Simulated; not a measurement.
# BrSr, r2SCAN0: a self-consistent calculation at fixed positions

Program: an electronic-structure code (development build), plane waves with its own PAW datasets. The cell is a known structure type with other elements put in, at an estimated volume. It was generated, and needn't be a real material.

## Input

Lengths are in Å, energies in eV and positions fractional. Keys for the starting density, mixing and convergence are left out.

```yaml
crystal:
  lattice:
    - [0.0, 3.214693, 3.214693]
    - [3.214693, 0.0, 3.214693]
    - [3.214693, 3.214693, 0.0]
  atoms:
    - { symbol: Br, position: [0.0, 0.0, 0.0] }
    - { symbol: Sr, position: [0.5, 0.5, 0.5] }
kpoints:
  mp_grid: { grid: [3, 3, 3], shift: [0, 0, 0] }
magnetization:
  spin_polarized: false
scf:
  occupations: { method: fermi_dirac }
hamiltonian:
  pseudopotentials: { kind: paw }
  xc: r2scan0
basis:
  ecutwfc: 500
```

## Result

The hybrid ran on the mesh above. Its free energy and density were then corrected to a 5×5×5 mesh, by adding the change that an r2SCAN run showed between the two meshes.

- Free energy: -6350.0955 eV per cell, -3175.0477 eV per atom (its zero depends on the PAW datasets)
- Valence electrons: 17
- k-points at the start of the run: 4
- Spin: not polarised

Electrons near each atom are the smooth valence density's integral over a sphere (radii in Å: Br 1.40, Sr 1.40). The spheres may overlap, only waves up to 11 Å⁻¹ are summed, and the values aren't ionic charges.

| Atom | Electrons |
|---|---|
| Br 1 | 6.13 |
| Sr 2 | 7.99 |

Long-wave Fourier components of the smooth valence density, as its integral over the cell times exp(-iG·r), in electrons:

| h k l | d, Å | Re | Im |
|---|---|---|---|
| 0 1 0 | 3.712 | -1.76 | 0.00 |
| 1 0 0 | 3.712 | -1.76 | 0.00 |
| 0 0 1 | 3.712 | -1.76 | 0.00 |
| 1 1 1 | 3.712 | -1.76 | 0.00 |
| 1 1 0 | 3.215 | 8.13 | 0.00 |
| 0 1 1 | 3.215 | 8.13 | 0.00 |
| 1 0 1 | 3.215 | 8.13 | 0.00 |
| 0 1 -1 | 2.273 | 4.44 | 0.00 |
| 1 0 -1 | 2.273 | 4.44 | 0.00 |
| 1 2 1 | 2.273 | 4.44 | 0.00 |
| 1 -1 0 | 2.273 | 4.44 | 0.00 |
| 2 1 1 | 2.273 | 4.44 | 0.00 |
| 1 1 2 | 2.273 | 4.44 | 0.00 |
| 0 2 1 | 1.938 | -1.56 | 0.00 |

This state isn't known to be the ground state.
